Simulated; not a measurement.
# Pt4EuHo, PBE: a self-consistent calculation at fixed positions

Program: an electronic-structure code (development build), plane waves with its own PAW datasets. The cell is a crystal's, with a point defect. It was generated, and needn't be a real material.

## Input

Lengths are in Å, energies in eV and positions fractional. Keys for the starting density, mixing and convergence are left out.

```yaml
crystal:
  lattice:
    - [-0.039842, 3.74684, 3.727959]
    - [3.714365, -0.08648, 3.774597]
    - [3.769247, 3.84836, -0.141362]
  atoms:
    - { symbol: Pt, position: [0.60076, 0.613239, 0.614416] }
    - { symbol: Pt, position: [0.086284, 0.662598, 0.632129] }
    - { symbol: Pt, position: [0.626954, 0.624944, 0.178935] }
    - { symbol: Pt, position: [0.633026, 0.125562, 0.610904] }
    - { symbol: Eu, position: [0.953993, 0.943745, 0.052384] }
    - { symbol: Ho, position: [0.215879, 0.215681, 0.267728] }
kpoints:
  mp_grid: { grid: [4, 4, 4], shift: [0.5, 0.0, 0.5] }
magnetization:
  spin_polarized: false
scf:
  occupations: { method: fermi_dirac }
  lower_state_search: "off"
hamiltonian:
  pseudopotentials: { kind: paw }
  xc: pbe
basis:
  ecutwfc: 420
```

## Result

- Free energy: -70172.3750 eV per cell, -11695.3958 eV per atom (its zero depends on the PAW datasets)
- Energy extrapolated to zero smearing: -70171.6347 eV per cell
- Valence electrons: 110
- k-points at the start of the run: 32
- Spin: not polarised

Electrons near each atom are the smooth valence density's integral over a sphere (radii in Å: Pt 1.40, Eu 1.40, Ho 1.40). The spheres may overlap, only waves up to 11 Å⁻¹ are summed, and the values aren't ionic charges.

| Atom | Electrons |
|---|---|
| Pt 1 | 17.46 |
| Pt 2 | 17.25 |
| Pt 3 | 17.44 |
| Pt 4 | 17.27 |
| Eu 5 | 14.98 |
| Ho 6 | 19.10 |

Long-wave Fourier components of the smooth valence density, as its integral over the cell times exp(-iG·r), in electrons:

| h k l | d, Å | Re | Im |
|---|---|---|---|
| 0 0 1 | 4.510 | -14.9 | -4.68 |
| 0 1 0 | 4.423 | -2.61 | 9.32 |
| 1 0 0 | 4.355 | -2.89 | 8.88 |
| 1 1 1 | 4.294 | -19.1 | 6.29 |
| 1 0 1 | 3.837 | 1.29 | -2.82 |
| 1 1 0 | 3.818 | -1.58 | 0.76 |
| 0 1 1 | 3.761 | -2.57 | -1.48 |
| 0 1 -1 | 2.775 | 19.4 | 5.55 |
| 1 0 -1 | 2.713 | 19.7 | 2.66 |
| 1 1 2 | 2.690 | 23.6 | 5.65 |
| 1 -1 0 | 2.682 | 22.0 | -3.96 |
| 1 2 1 | 2.647 | 16.9 | 1.98 |
| 2 1 1 | 2.643 | 18.0 | 1.51 |
| 1 1 -1 | 2.348 | 21.6 | -14.4 |

This state isn't known to be the ground state.
